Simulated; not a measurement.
# CeP, PBE: a self-consistent calculation at fixed positions

Program: an electronic-structure code (development build), plane waves with its own PAW datasets. The cell is a known structure type with other elements put in, then strained and with its atoms displaced. It was generated, and needn't be a real material.

## Input

Lengths are in Å, energies in eV and positions fractional. Keys for the starting density, mixing and convergence are left out.

```yaml
crystal:
  lattice:
    - [-0.012013, 2.965449, 2.903225]
    - [2.96808, -0.081131, 2.972343]
    - [2.955261, 3.021748, -0.068313]
  atoms:
    - { symbol: Ce, position: [0.021061, 0.98589, 0.050525] }
    - { symbol: P, position: [0.444608, 0.529809, 0.457484] }
kpoints:
  mp_grid: { grid: [5, 5, 5], shift: [0.0, 0.0, 0.5] }
magnetization:
  spin_polarized: false
scf:
  occupations: { method: fermi_dirac }
  lower_state_search: "off"
hamiltonian:
  pseudopotentials: { kind: paw }
  xc: pbe
basis:
  ecutwfc: 420
```

## Result

- Free energy: -7333.7095 eV per cell, -3666.8548 eV per atom (its zero depends on the PAW datasets)
- Energy extrapolated to zero smearing: -7333.5909 eV per cell
- Valence electrons: 17
- k-points at the start of the run: 63
- Spin: not polarised

Electrons near each atom are the smooth valence density's integral over a sphere (radii in Å: Ce 1.40, P 1.39). The spheres may overlap, only waves up to 11 Å⁻¹ are summed, and the values aren't ionic charges.

| Atom | Electrons |
|---|---|
| Ce 1 | 9.35 |
| P 2 | 4.62 |

Long-wave Fourier components of the smooth valence density, as the integral over the cell of the density times exp(-iG·r), in electrons:

| h k l | d, Å | Re | Im |
|---|---|---|---|
| 0 1 0 | 3.515 | 3.30 | 1.01 |
| 0 0 1 | 3.495 | 3.06 | -2.49 |
| 1 0 0 | 3.410 | 3.27 | -1.57 |
| 1 1 1 | 3.392 | 3.02 | -2.98 |
| 1 0 1 | 3.032 | 5.65 | -0.87 |
| 1 1 0 | 2.970 | 6.26 | 0.10 |
| 0 1 1 | 2.968 | 6.15 | -0.86 |
| 0 1 -1 | 2.172 | 2.37 | 0.60 |
| 1 -1 0 | 2.130 | 2.28 | -0.20 |
| 1 1 2 | 2.112 | 1.80 | -0.91 |
| 1 0 -1 | 2.099 | 2.30 | 0.38 |
| 1 2 1 | 2.099 | 2.25 | -0.40 |
| 2 1 1 | 2.075 | 1.83 | -0.57 |
| 1 -1 1 | 1.849 | 0.94 | -0.57 |

This state isn't known to be the ground state. Spin polarisation was switched off, and a magnetic state may lie much lower.
